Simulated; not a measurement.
# LiAs, a composed functional: a self-consistent calculation at fixed positions

Program: an electronic-structure code (development build), plane waves with its own PAW datasets. The cell is a known structure type with other elements put in, then strained and with its atoms displaced. It was generated, and needn't be a real material.

## Input

Lengths are in Å, energies in eV and positions fractional. Keys for the starting density, mixing and convergence are left out.

```yaml
crystal:
  lattice:
    - [0.003712, 2.62936, 2.619017]
    - [2.638384, 0.006735, 2.615994]
    - [2.630633, 2.618585, 0.014487]
  atoms:
    - { symbol: Li, position: [0.528903, 0.489711, 0.42543] }
    - { symbol: As, position: [0.071639, 0.997427, 0.023034] }
kpoints:
  mp_grid: { grid: [4, 4, 4], shift: [0, 0, 0] }
magnetization:
  spin_polarized: false
scf:
  occupations: { method: gaussian, width: 0.0367 }
hamiltonian:
  pseudopotentials: { kind: paw }
  xc: { preset: r2scan0, exx: 0.126 }
basis:
  ecutwfc: 500
```

## Result

The hybrid ran on the mesh above. Its free energy and density were then corrected to a 6×6×6 mesh, by adding the change that an r2SCAN run showed between the two meshes.

- Free energy: -5068.6779 eV per cell, -2534.3389 eV per atom (its zero depends on the PAW datasets)
- Valence electrons: 18
- k-points at the start of the run: 36
- Spin: not polarised

Electrons near each atom are the smooth valence density's integral over a sphere (radii in Å: Li 1.40, As 1.40). The spheres may overlap, only waves up to 11 Å⁻¹ are summed, and the values aren't ionic charges.

| Atom | Electrons |
|---|---|
| Li 1 | 3.07 |
| As 2 | 13.81 |

Long-wave Fourier components of the smooth valence density, as its integral over the cell times exp(-iG·r), in electrons:

| h k l | d, Å | Re | Im |
|---|---|---|---|
| 1 1 1 | 3.036 | 6.70 | -6.20 |
| 1 0 0 | 3.030 | 7.23 | -4.05 |
| 0 1 0 | 3.026 | 8.19 | 0.04 |
| 0 0 1 | 3.014 | 8.28 | -2.31 |
| 0 1 1 | 2.633 | 10.5 | -0.29 |
| 1 0 1 | 2.621 | 9.09 | -4.57 |
| 1 1 0 | 2.610 | 9.87 | -3.99 |
| 1 -1 0 | 1.859 | 7.25 | -3.31 |
| 1 2 1 | 1.858 | 6.91 | -2.96 |
| 1 1 2 | 1.856 | 5.91 | -3.35 |
| 2 1 1 | 1.856 | 4.80 | -5.42 |
| 1 0 -1 | 1.849 | 7.40 | -2.83 |
| 0 1 -1 | 1.843 | 7.75 | 0.50 |
| 1 2 2 | 1.588 | 3.37 | -4.61 |

This state isn't known to be the ground state.
